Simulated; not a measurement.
# N2As2Mo6, BLYP: a self-consistent calculation at fixed positions

Program: an electronic-structure code (development build), plane waves with its own PAW datasets. The cell is a known structure type with other elements put in, at an estimated volume. It was generated, and needn't be a real material.

## Input

Lengths are in Å, energies in eV and positions fractional. Keys for the starting density, mixing and convergence are left out.

```yaml
crystal:
  lattice:
    - [0.0, 5.709722, 0.0]
    - [5.709722, 0.0, 0.0]
    - [2.854861, 2.854861, -4.29614]
  atoms:
    - { symbol: "N", position: [0.0, 0.0, 0.0] }
    - { symbol: "N", position: [0.5, 0.5, 0.0] }
    - { symbol: As, position: [0.75, 0.25, 0.5] }
    - { symbol: As, position: [0.25, 0.75, 0.5] }
    - { symbol: Mo, position: [0.685, 0.185, 0.0] }
    - { symbol: Mo, position: [0.185, 0.315, 0.0] }
    - { symbol: Mo, position: [0.315, 0.815, 0.0] }
    - { symbol: Mo, position: [0.815, 0.685, 0.0] }
    - { symbol: Mo, position: [0.25, 0.25, 0.5] }
    - { symbol: Mo, position: [0.75, 0.75, 0.5] }
kpoints:
  mp_grid: { grid: [4, 4, 4], shift: [0.0, 0.0, 0.5] }
magnetization:
  spin_polarized: false
scf:
  occupations: { method: fermi_dirac, width: 0.105 }
  lower_state_search: "off"
hamiltonian:
  pseudopotentials: { kind: paw }
  xc: blyp
basis:
  ecutwfc: 420
```

## Result

- Free energy: -40319.2296 eV per cell, -4031.9230 eV per atom (its zero depends on the PAW datasets)
- Energy extrapolated to zero smearing: -40319.0842 eV per cell
- Valence electrons: 124
- k-points at the start of the run: 11
- Spin: not polarised

Electrons near each atom are the smooth valence density's integral over a sphere (radii in Å: N 1.02, As 1.40, Mo 1.40). The spheres may overlap, only waves up to 11 Å⁻¹ are summed, and the values aren't ionic charges.

| Atom | Electrons |
|---|---|
| N 1 | 5.21 |
| N 2 | 5.21 |
| As 3 | 14.40 |
| As 4 | 14.40 |
| Mo 5 | 12.97 |
| Mo 6 | 12.97 |
| Mo 7 | 12.97 |
| Mo 8 | 12.97 |
| Mo 9 | 12.77 |
| Mo 10 | 12.77 |

Long-wave Fourier components of the smooth valence density, as its integral over the cell times exp(-iG·r), in electrons:

| h k l | d, Å | Re | Im |
|---|---|---|---|
| 0 0 1 | 4.296 | 4.43 | 0.00 |
| 1 1 1 | 4.037 | -2.22 | 0.00 |
| 1 -1 0 | 4.037 | -2.22 | 0.00 |
| 1 1 0 | 2.942 | 6.42 | 0.00 |
| 1 1 2 | 2.942 | 6.42 | 0.00 |
| 1 -1 1 | 2.942 | 6.42 | 0.00 |
| 1 -1 -1 | 2.942 | 6.42 | 0.00 |
| 0 2 1 | 2.855 | 20.5 | 0.00 |
| 2 0 1 | 2.855 | 20.5 | 0.00 |
| 1 2 1 | 2.448 | 16.2 | 0.00 |
| 1 2 2 | 2.448 | 16.2 | 0.00 |
| 1 -2 0 | 2.448 | -16.2 | 0.00 |
| 1 -2 -1 | 2.448 | -16.2 | 0.00 |
| 2 1 1 | 2.448 | -16.2 | 0.00 |

This state isn't known to be the ground state.
